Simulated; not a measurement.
# Sb2Au2Na4, r2SCAN: a self-consistent calculation at fixed positions

Program: an electronic-structure code (development build), plane waves with its own PAW datasets. The cell is strained, with displaced atoms. It was generated, and needn't be a real material.

## Input

Lengths are in Å, energies in eV and positions fractional. Keys for the starting density, mixing and convergence are left out.

```yaml
crystal:
  lattice:
    - [4.521625, 3.892269, -0.056669]
    - [4.478049, -3.838799, -0.035469]
    - [0.058, 0.016375, -5.940309]
  atoms:
    - { symbol: Sb, position: [0.215174, 0.772794, 0.747924] }
    - { symbol: Sb, position: [0.819218, 0.205632, 0.262478] }
    - { symbol: Au, position: [0.483944, 0.504028, 0.995038] }
    - { symbol: Au, position: [0.455115, 0.519665, 0.502902] }
    - { symbol: Na, position: [0.65932, 0.979824, 0.804847] }
    - { symbol: Na, position: [0.330219, 0.020012, 0.235755] }
    - { symbol: Na, position: [0.038886, 0.670618, 0.223351] }
    - { symbol: Na, position: [0.015337, 0.354518, 0.739708] }
kpoints:
  mp_grid: { grid: [3, 3, 3], shift: [0.5, 0.5, 0.5] }
magnetization:
  spin_polarized: false
scf:
  occupations: { method: fermi_dirac }
  lower_state_search: "off"
hamiltonian:
  pseudopotentials: { kind: paw }
  xc: r2scan
basis:
  ecutwfc: 500
```

## Result

- Free energy: -45283.1835 eV per cell, -5660.3979 eV per atom (its zero depends on the PAW datasets)
- Energy extrapolated to zero smearing: -45283.1833 eV per cell
- Valence electrons: 104
- k-points at the start of the run: 14
- Spin: not polarised

Electrons near each atom are the smooth valence density's integral over a sphere (radii in Å: Sb 1.40, Au 1.40, Na 1.40). The spheres may overlap, only waves up to 11 Å⁻¹ are summed, and the values aren't ionic charges.

| Atom | Electrons |
|---|---|
| Sb 1 | 13.42 |
| Sb 2 | 13.12 |
| Au 3 | 17.88 |
| Au 4 | 17.94 |
| Na 5 | 8.23 |
| Na 6 | 8.24 |
| Na 7 | 8.30 |
| Na 8 | 8.26 |

Long-wave Fourier components of the smooth valence density, as the integral over the cell of the density times exp(-iG·r), in electrons:

| h k l | d, Å | Re | Im |
|---|---|---|---|
| 0 0 1 | 5.939 | 3.08 | 0.45 |
| 1 0 0 | 5.897 | -16.7 | -10.2 |
| 0 1 0 | 5.831 | -20.5 | 3.49 |
| 1 1 0 | 4.499 | 36.7 | 4.15 |
| 1 0 1 | 4.221 | 6.03 | 0.31 |
| 0 1 1 | 4.179 | -8.92 | -2.65 |
| 1 0 -1 | 4.149 | -9.57 | 6.14 |
| 0 1 -1 | 4.142 | 13.8 | 4.56 |
| 1 -1 0 | 3.865 | -5.87 | 11.3 |
| 1 1 1 | 3.621 | -3.97 | -0.59 |
| 1 1 -1 | 3.552 | -1.34 | 4.21 |
| 1 -1 1 | 3.248 | -13.5 | -3.96 |
| 1 -1 -1 | 3.232 | 13.1 | -3.07 |
| 0 0 2 | 2.970 | -18.7 | 1.46 |

This state isn't known to be the ground state.
